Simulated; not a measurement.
# Tl2Au2Ba2, r2SCAN: a self-consistent calculation at fixed positions

Program: an electronic-structure code (development build), plane waves with its own PAW datasets. The cell is a known structure type with other elements put in, at an estimated volume. It was generated, and needn't be a real material.

## Input

Lengths are in Å, energies in eV and positions fractional. Keys for the starting density, mixing and convergence are left out.

```yaml
crystal:
  lattice:
    - [2.41459, 4.182192, 0.0]
    - [-2.41459, 4.182192, 0.0]
    - [0.0, 0.0, 9.133535]
  atoms:
    - { symbol: Tl, position: [0.3333, 0.3334, 0.75] }
    - { symbol: Tl, position: [0.6666, 0.6667, 0.25] }
    - { symbol: Au, position: [0.0, 0.0, 0.0] }
    - { symbol: Au, position: [0.0, 0.0, 0.5] }
    - { symbol: Ba, position: [0.3333, 0.3334, 0.25] }
    - { symbol: Ba, position: [0.6666, 0.6667, 0.75] }
kpoints:
  mp_grid: { grid: [4, 4, 2], shift: [0.0, 0.0, 0.5] }
magnetization:
  spin_polarized: false
scf:
  occupations: { method: gaussian, width: 0.0452 }
  lower_state_search: "off"
hamiltonian:
  pseudopotentials: { kind: paw }
  xc: r2scan
basis:
  ecutwfc: 500
```

## Result

- Free energy: -61170.5207 eV per cell, -10195.0868 eV per atom (its zero depends on the PAW datasets)
- Energy extrapolated to zero smearing: -61170.5207 eV per cell
- Valence electrons: 84
- k-points at the start of the run: 7
- Spin: not polarised

Electrons near each atom are the smooth valence density's integral over a sphere (radii in Å: Tl 1.40, Au 1.40, Ba 1.40). The spheres may overlap, only waves up to 11 Å⁻¹ are summed, and the values aren't ionic charges.

| Atom | Electrons |
|---|---|
| Tl 1 | 11.48 |
| Tl 2 | 11.48 |
| Au 3 | 17.73 |
| Au 4 | 17.73 |
| Ba 5 | 7.55 |
| Ba 6 | 7.55 |

Long-wave Fourier components of the smooth valence density, as its integral over the cell times exp(-iG·r), in electrons:

| h k l | d, Å | Re | Im |
|---|---|---|---|
| 0 0 2 | 4.567 | -0.46 | 0.00 |
| 0 1 0 | 4.182 | 15.0 | 0.00 |
| 1 0 0 | 4.182 | 15.0 | 0.00 |
| 1 1 0 | 4.182 | 15.0 | 0.00 |
| 0 1 1 | 3.803 | 6.44 | 0.00 |
| 0 1 -1 | 3.803 | -6.44 | 0.00 |
| 1 0 1 | 3.803 | 6.44 | 0.00 |
| 1 0 -1 | 3.803 | -6.44 | 0.00 |
| 1 1 1 | 3.803 | -6.44 | 0.00 |
| 1 1 -1 | 3.803 | 6.44 | 0.00 |
| 0 1 2 | 3.084 | 34.7 | 0.00 |
| 0 1 -2 | 3.084 | 34.7 | 0.00 |
| 1 0 2 | 3.084 | 34.7 | 0.00 |
| 1 0 -2 | 3.084 | 34.7 | 0.00 |

This state isn't known to be the ground state.
